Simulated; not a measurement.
# Mg2TlCl, a composed functional: a self-consistent calculation at fixed positions

Program: an electronic-structure code (development build), plane waves with its own PAW datasets. The cell is a known structure type with other elements put in, at an estimated volume, with no exact symmetry. It was generated, and needn't be a real material.

## Input

Lengths are in Å, energies in eV and positions fractional. Keys for the starting density, mixing and convergence are left out.

```yaml
crystal:
  lattice:
    - [0.00940062, 3.54520422, 3.54975868]
    - [3.5646294, 0.00573807, 3.55342123]
    - [3.56828602, 3.55252438, 0.00208145]
  atoms:
    - { symbol: Mg, position: [0.234451, 0.228681, 0.259872] }
    - { symbol: Mg, position: [0.750138, 0.739944, 0.728805] }
    - { symbol: Tl, position: [0.007612, 0.973765, 0.006296] }
    - { symbol: Cl, position: [0.495078, 0.484369, 0.531094] }
kpoints:
  mp_grid: { grid: [5, 5, 5], shift: [0.5, 0.0, 0.5] }
magnetization:
  spin_polarized: false
scf:
  occupations: { method: fermi_dirac }
  lower_state_search: "off"
hamiltonian:
  pseudopotentials: { kind: paw }
  xc:
    exchange: { pbe: { weight: 1.0, kappa: 0.542, mu: 0.1463 } }
    correlation: lda
basis:
  ecutwfc: 420
```

## Result

- Free energy: -16338.6947 eV per cell, -4084.6737 eV per atom (its zero depends on the PAW datasets)
- Energy extrapolated to zero smearing: -16338.6389 eV per cell
- Valence electrons: 40
- k-points at the start of the run: 63
- Spin: not polarised

Electrons near each atom are the smooth valence density's integral over a sphere (radii in Å: Mg 1.40, Tl 1.40, Cl 1.28). The spheres may overlap, only waves up to 11 Å⁻¹ are summed, and the values aren't ionic charges.

| Atom | Electrons |
|---|---|
| Mg 1 | 8.80 |
| Mg 2 | 8.80 |
| Tl 3 | 11.42 |
| Cl 4 | 6.24 |

Long-wave Fourier components of the smooth valence density, as its integral over the cell times exp(-iG·r), in electrons:

| h k l | d, Å | Re | Im |
|---|---|---|---|
| 1 1 1 | 4.109 | 4.36 | 1.06 |
| 0 0 1 | 4.106 | 2.66 | 0.54 |
| 0 1 0 | 4.100 | 4.63 | 1.07 |
| 1 0 0 | 4.095 | 4.95 | -0.55 |
| 0 1 1 | 3.562 | -2.55 | -1.40 |
| 1 1 0 | 3.550 | -2.52 | -0.70 |
| 1 0 1 | 3.546 | -2.66 | -2.68 |
| 1 1 2 | 2.518 | 20.7 | 2.29 |
| 1 2 1 | 2.517 | 20.5 | 5.00 |
| 1 0 -1 | 2.513 | 20.9 | 0.73 |
| 0 1 -1 | 2.510 | 20.7 | 2.70 |
| 2 1 1 | 2.508 | 20.8 | 3.03 |
| 1 -1 0 | 2.508 | 21.0 | -1.99 |
| 1 2 2 | 2.149 | 1.57 | 0.88 |

This state isn't known to be the ground state.
